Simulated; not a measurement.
# CdAu, BLYP: a self-consistent calculation at fixed positions

Program: an electronic-structure code (development build), plane waves with its own PAW datasets. The cell is a known structure type with other elements put in, at an estimated volume. It was generated, and needn't be a real material.

## Input

Lengths are in Å, energies in eV and positions fractional. Keys for the starting density, mixing and convergence are left out.

```yaml
crystal:
  lattice:
    - [3.611307, 0.0, 0.0]
    - [0.0, 3.611307, 0.0]
    - [0.0, 0.0, 3.611307]
  atoms:
    - { symbol: Cd, position: [0.5, 0.5, 0.5] }
    - { symbol: Au, position: [0.0, 0.0, 0.0] }
kpoints:
  mp_grid: { grid: [5, 5, 5], shift: [0.5, 0.5, 0.5] }
magnetization:
  spin_polarized: false
scf:
  occupations: { method: fermi_dirac }
  lower_state_search: "off"
hamiltonian:
  pseudopotentials: { kind: paw }
  xc: blyp
basis:
  ecutwfc: 420
```

## Result

- Free energy: -21446.2693 eV per cell, -10723.1347 eV per atom (its zero depends on the PAW datasets)
- Energy extrapolated to zero smearing: -21446.2470 eV per cell
- Valence electrons: 39
- k-points at the start of the run: 10
- Spin: not polarised

Electrons near each atom are the smooth valence density's integral over a sphere (radii in Å: Cd 1.40, Au 1.40). The spheres may overlap, only waves up to 11 Å⁻¹ are summed, and the values aren't ionic charges.

| Atom | Electrons |
|---|---|
| Cd 1 | 18.58 |
| Au 2 | 17.68 |

Long-wave Fourier components of the smooth valence density, as its integral over the cell times exp(-iG·r), in electrons:

| h k l | d, Å | Re | Im |
|---|---|---|---|
| 0 0 1 | 3.611 | -1.46 | 0.00 |
| 0 1 0 | 3.611 | -1.46 | 0.00 |
| 1 0 0 | 3.611 | -1.46 | 0.00 |
| 0 1 1 | 2.554 | 21.8 | 0.00 |
| 0 1 -1 | 2.554 | 21.8 | 0.00 |
| 1 0 1 | 2.554 | 21.8 | 0.00 |
| 1 0 -1 | 2.554 | 21.8 | 0.00 |
| 1 1 0 | 2.554 | 21.8 | 0.00 |
| 1 -1 0 | 2.554 | 21.8 | 0.00 |
| 1 1 1 | 2.085 | -2.19 | 0.00 |
| 1 1 -1 | 2.085 | -2.19 | 0.00 |
| 1 -1 1 | 2.085 | -2.19 | 0.00 |
| 1 -1 -1 | 2.085 | -2.19 | 0.00 |
| 0 0 2 | 1.806 | 13.9 | 0.00 |

This state isn't known to be the ground state.
